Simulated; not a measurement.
# O6LaNbBa2, PBE: a self-consistent calculation at fixed positions

Program: an electronic-structure code (development build), plane waves with its own PAW datasets. The cell is a known structure type with other elements put in, then strained and with its atoms displaced. It was generated, and needn't be a real material.

## Input

Lengths are in Å, energies in eV and positions fractional. Keys for the starting density, mixing and convergence are left out.

```yaml
crystal:
  lattice:
    - [3.140289, 3.000625, 4.274822]
    - [3.14838, -2.964489, 4.243498]
    - [3.023645, 2.956353, -4.146014]
  atoms:
    - { symbol: O, position: [0.307579, 0.940743, 0.178527] }
    - { symbol: O, position: [0.256082, 0.507362, 0.818913] }
    - { symbol: O, position: [0.709092, 0.055924, 0.823539] }
    - { symbol: O, position: [0.775617, 0.473082, 0.19633] }
    - { symbol: La, position: [0.011926, 0.487494, 0.471923] }
    - { symbol: O, position: [0.278168, 0.549711, 0.277049] }
    - { symbol: O, position: [0.72619, 0.447584, 0.726874] }
    - { symbol: Nb, position: [0.500226, 0.523454, 0.011342] }
    - { symbol: Ba, position: [0.763202, 0.004588, 0.255473] }
    - { symbol: Ba, position: [0.254354, 0.008584, 0.75638] }
kpoints:
  mp_grid: { grid: [4, 4, 4], shift: [0.5, 0.5, 0.5] }
magnetization:
  spin_polarized: false
scf:
  occupations: { method: cold, width: 0.0947 }
  lower_state_search: "off"
hamiltonian:
  pseudopotentials: { kind: paw }
  xc: pbe
basis:
  ecutwfc: 420
```

## Result

- Free energy: -26120.0175 eV per cell, -2612.0018 eV per atom (its zero depends on the PAW datasets)
- Energy extrapolated to zero smearing: -26120.0175 eV per cell
- Valence electrons: 80
- k-points at the start of the run: 32
- Spin: not polarised

Electrons near each atom are the smooth valence density's integral over a sphere (radii in Å: O 0.95, La 1.40, Nb 1.40, Ba 1.40). The spheres may overlap, only waves up to 11 Å⁻¹ are summed, and the values aren't ionic charges.

| Atom | Electrons |
|---|---|
| O 1 | 5.83 |
| O 2 | 5.73 |
| O 3 | 5.69 |
| O 4 | 5.76 |
| La 5 | 8.48 |
| O 6 | 5.77 |
| O 7 | 5.77 |
| Nb 8 | 12.76 |
| Ba 9 | 7.38 |
| Ba 10 | 7.38 |

Long-wave Fourier components of the smooth valence density, as its integral over the cell times exp(-iG·r), in electrons:

| h k l | d, Å | Re | Im |
|---|---|---|---|
| 1 1 0 | 5.048 | 8.83 | -1.44 |
| 0 0 1 | 4.907 | 9.88 | -2.06 |
| 1 0 0 | 4.891 | -6.58 | -0.35 |
| 0 1 -1 | 4.843 | -6.31 | -0.39 |
| 0 1 0 | 4.295 | -14.8 | -0.30 |
| 1 0 1 | 4.282 | -14.9 | -1.65 |
| 1 1 -1 | 4.209 | 13.8 | -1.42 |
| 1 1 1 | 3.085 | 8.90 | -0.69 |
| 2 1 0 | 3.045 | -10.2 | 1.79 |
| 1 2 -1 | 3.026 | -10.0 | 1.85 |
| 1 0 -1 | 2.987 | -9.89 | 0.80 |
| 1 -1 1 | 2.982 | 8.96 | 2.41 |
| 0 1 -2 | 2.960 | -8.74 | 2.15 |
| 2 1 1 | 2.627 | -6.85 | 1.37 |

This state isn't known to be the ground state.
